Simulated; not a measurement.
# Cd2Pr2, PBE +U: a self-consistent calculation at fixed positions

Program: an electronic-structure code (development build), plane waves with its own PAW datasets. The cell matches entry 9008812 of the Crystallography Open Database, at 0.972 times its volume per atom.

## Input

Lengths are in Å, energies in eV and positions fractional. Keys for the starting density, mixing and convergence are left out.

```yaml
crystal:
  lattice:
    - [3.78372045, 0.0, 0.0]
    - [0.0, 3.78372045, 0.0]
    - [0.0, 0.0, 7.56744091]
  atoms:
    - { symbol: Cd, position: [0.0, 0.0, 0.0] }
    - { symbol: Cd, position: [0.0, 0.0, 0.5] }
    - { symbol: Pr, position: [0.5, 0.5, 0.25] }
    - { symbol: Pr, position: [0.5, 0.5, 0.75] }
kpoints:
  mp_grid: { grid: [5, 5, 3], shift: [0.5, 0.5, 0.0] }
magnetization:
  spin_polarized: true
scf:
  occupations: { method: fermi_dirac, width: 0.1195 }
hamiltonian:
  pseudopotentials: { kind: paw }
  xc: pbe
  hubbard:
    projectors: all-electron-ortho-atomic
    sites: [{ species: Pr, l: f, u_eff: 2.3 }]
basis:
  ecutwfc: 420
```

## Result

- Free energy: -30378.3017 eV per cell, -7594.5754 eV per atom (its zero depends on the PAW datasets)
- Energy extrapolated to zero smearing: -30378.1948 eV per cell
- Valence electrons: 66
- k-points at the start of the run: 38 (the crystal's symmetry wasn't imposed)
- Spin: collinear
- Total spin moment of the cell: about 5.3 μB

Electrons near each atom are the smooth valence density's integral over a sphere (radii in Å: Cd 1.40, Pr 1.40). The spheres may overlap, only waves up to 11 Å⁻¹ are summed, and the values aren't ionic charges. The spin moments are the program's own, from other spheres that don't overlap.

| Atom | Electrons | Spin moment, μB |
|---|---|---|
| Cd 1 | 18.85 | 0.04 |
| Cd 2 | 18.85 | 0.04 |
| Pr 3 | 10.43 | 2.30 |
| Pr 4 | 10.43 | 2.30 |

Long-wave Fourier components of the smooth valence density, as its integral over the cell times exp(-iG·r), in electrons:

| h k l | d, Å | Re | Im |
|---|---|---|---|
| 0 0 2 | 3.784 | 16.1 | 0.00 |
| 0 1 0 | 3.784 | 16.1 | 0.00 |
| 1 0 0 | 3.784 | 16.1 | 0.00 |
| 0 1 2 | 2.675 | 34.0 | 0.00 |
| 0 1 -2 | 2.675 | 34.0 | 0.00 |
| 1 0 2 | 2.675 | 34.0 | 0.00 |
| 1 0 -2 | 2.675 | 34.0 | 0.00 |
| 1 1 0 | 2.675 | 34.0 | 0.00 |
| 1 -1 0 | 2.675 | 34.0 | 0.00 |
| 1 1 2 | 2.184 | 14.0 | 0.00 |
| 1 1 -2 | 2.184 | 14.0 | 0.00 |
| 1 -1 2 | 2.184 | 14.0 | 0.00 |
| 1 -1 -2 | 2.184 | 14.0 | 0.00 |
| 0 0 4 | 1.892 | 21.3 | 0.00 |

This state isn't known to be the ground state. An open f shell has many self-consistent states, and a run often ends in a higher one.
